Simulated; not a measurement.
# Pb6Yb2, PBE +U: a self-consistent calculation at fixed positions

Program: an electronic-structure code (development build), plane waves with its own PAW datasets. The cell matches entry 1523796 of the Crystallography Open Database, at 0.987 times its volume per atom.

## Input

Lengths are in Å, energies in eV and positions fractional. Keys for the starting density, mixing and convergence are left out.

```yaml
crystal:
  lattice:
    - [4.83799848, 0.0, 0.0]
    - [0.0, 9.67599695, 0.0]
    - [0.0, 0.0, 4.83799848]
  atoms:
    - { symbol: Pb, position: [0.0, 0.25, 0.5], spin: 0.0 }
    - { symbol: Pb, position: [0.0, 0.75, 0.5], spin: 0.0 }
    - { symbol: Pb, position: [0.5, 0.0, 0.5], spin: 0.0 }
    - { symbol: Pb, position: [0.5, 0.5, 0.5], spin: 0.0 }
    - { symbol: Pb, position: [0.5, 0.25, 0.0], spin: 0.0 }
    - { symbol: Pb, position: [0.5, 0.75, 0.0], spin: 0.0 }
    - { symbol: Yb, position: [0.0, 0.0, 0.0], spin: 1.0 }
    - { symbol: Yb, position: [0.0, 0.5, 0.0], spin: 1.0 }
kpoints:
  mp_grid: { grid: [4, 2, 4], shift: [0.5, 0.5, 0.5] }
magnetization:
  spin_polarized: true
scf:
  occupations: { method: fermi_dirac }
  lower_state_search: "off"
hamiltonian:
  pseudopotentials: { kind: paw }
  xc: pbe
  hubbard:
    projectors: all-electron-ortho-atomic
    sites: [{ species: Yb, l: f, u_eff: 2.31 }]
basis:
  ecutwfc: 420
```

## Result

- Free energy: -99030.7274 eV per cell, -12378.8409 eV per atom (its zero depends on the PAW datasets)
- Energy extrapolated to zero smearing: -99030.6593 eV per cell
- Valence electrons: 132
- k-points at the start of the run: 3
- Spin: collinear, with every site's spin moment under 0.01 μB

Electrons near each atom are the smooth valence density's integral over a sphere (radii in Å: Pb 1.40, Yb 1.40). The spheres may overlap, only waves up to 11 Å⁻¹ are summed, and the values aren't ionic charges.

| Atom | Electrons |
|---|---|
| Pb 1 | 12.05 |
| Pb 2 | 12.05 |
| Pb 3 | 12.05 |
| Pb 4 | 12.05 |
| Pb 5 | 12.05 |
| Pb 6 | 12.05 |
| Yb 7 | 22.06 |
| Yb 8 | 22.06 |

Long-wave Fourier components of the smooth valence density, as its integral over the cell times exp(-iG·r), in electrons:

| h k l | d, Å | Re | Im |
|---|---|---|---|
| 0 0 1 | 4.838 | 19.1 | 0.00 |
| 1 0 0 | 4.838 | 19.1 | 0.00 |
| 0 2 0 | 4.838 | 19.1 | 0.00 |
| 1 0 1 | 3.421 | 18.3 | 0.00 |
| 1 0 -1 | 3.421 | 18.3 | 0.00 |
| 0 2 1 | 3.421 | 18.3 | 0.00 |
| 0 2 -1 | 3.421 | 18.3 | 0.00 |
| 1 2 0 | 3.421 | 18.3 | 0.00 |
| 1 -2 0 | 3.421 | 18.3 | 0.00 |
| 1 2 1 | 2.793 | 72.9 | 0.00 |
| 1 2 -1 | 2.793 | 72.9 | 0.00 |
| 1 -2 1 | 2.793 | 72.9 | 0.00 |
| 1 -2 -1 | 2.793 | 72.9 | 0.00 |
| 0 0 2 | 2.419 | 62.9 | 0.00 |

This state isn't known to be the ground state.
